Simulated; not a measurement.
# Rh6H2, PBE: a self-consistent calculation at fixed positions

Program: an electronic-structure code (development build), plane waves with its own PAW datasets. The cell is a known structure type with other elements put in, at an estimated volume. It was generated, and needn't be a real material.

## Input

Lengths are in Å, energies in eV and positions fractional. Keys for the starting density, mixing and convergence are left out.

```yaml
crystal:
  lattice:
    - [5.05650976, 0.0, 0.0]
    - [-2.52825438, 4.37906932, 0.0]
    - [0.0, 0.0, 4.03895165]
  atoms:
    - { symbol: Rh, position: [0.833, 0.666, 0.25], spin: 1, spin_axis: [0.44721, 0.0, 0.89443] }
    - { symbol: Rh, position: [0.167, 0.833, 0.75], spin: 1, spin_axis: [0.44721, 0.0, -0.89443] }
    - { symbol: Rh, position: [0.334, 0.167, 0.25], spin: 1, spin_axis: [0.44721, 0.0, 0.89443] }
    - { symbol: Rh, position: [0.167, 0.334, 0.75], spin: 1, spin_axis: [0.44721, 0.0, -0.89443] }
    - { symbol: Rh, position: [0.833, 0.167, 0.25], spin: 1, spin_axis: [0.44721, 0.0, 0.89443] }
    - { symbol: Rh, position: [0.666, 0.833, 0.75], spin: 1, spin_axis: [0.44721, 0.0, -0.89443] }
    - { symbol: H, position: [0.3333, 0.6667, 0.25] }
    - { symbol: H, position: [0.6666, 0.3333, 0.75] }
kpoints:
  mp_grid: { grid: [4, 4, 5], shift: [0.0, 0.0, 0.5] }
magnetization:
  noncollinear: true
  spin_orbit: false
scf:
  occupations: { method: gaussian, width: 0.199 }
hamiltonian:
  pseudopotentials: { kind: paw }
  xc: pbe
basis:
  ecutwfc: 420
```

## Result

- Free energy: -38442.9709 eV per cell, -4805.3714 eV per atom (its zero depends on the PAW datasets)
- Energy extrapolated to zero smearing: -38442.8715 eV per cell
- Valence electrons: 104
- k-points at the start of the run: 21
- Spin: spinor wavefunctions, with every site's spin moment under 0.01 μB

Electrons near each atom are the smooth valence density's integral over a sphere (radii in Å: Rh 1.40, H 0.66). The spheres may overlap, only waves up to 11 Å⁻¹ are summed, and the values aren't ionic charges.

| Atom | Electrons |
|---|---|
| Rh 1 | 16.72 |
| Rh 2 | 16.72 |
| Rh 3 | 16.72 |
| Rh 4 | 16.72 |
| Rh 5 | 16.72 |
| Rh 6 | 16.72 |
| H 7 | 0.46 |
| H 8 | 0.46 |

Long-wave Fourier components of the smooth valence density, as its integral over the cell times exp(-iG·r), in electrons:

| h k l | d, Å | Re | Im |
|---|---|---|---|
| 0 1 0 | 4.379 | 12.5 | 0.00 |
| 1 0 0 | 4.379 | 12.5 | 0.00 |
| 1 -1 0 | 4.379 | 12.5 | 0.00 |
| 0 1 1 | 2.969 | -17.4 | 0.00 |
| 0 1 -1 | 2.969 | 17.4 | 0.00 |
| 1 0 1 | 2.969 | 17.4 | 0.00 |
| 1 0 -1 | 2.969 | -17.4 | 0.00 |
| 1 -1 1 | 2.969 | -17.4 | 0.00 |
| 1 -1 -1 | 2.969 | 17.4 | 0.00 |
| 1 1 0 | 2.528 | -17.1 | 0.00 |
| 1 -2 0 | 2.528 | -17.1 | 0.00 |
| 2 -1 0 | 2.528 | -17.1 | 0.00 |
| 0 2 0 | 2.189 | -23.2 | 0.00 |
| 2 0 0 | 2.189 | -23.2 | 0.00 |

This state isn't known to be the ground state.
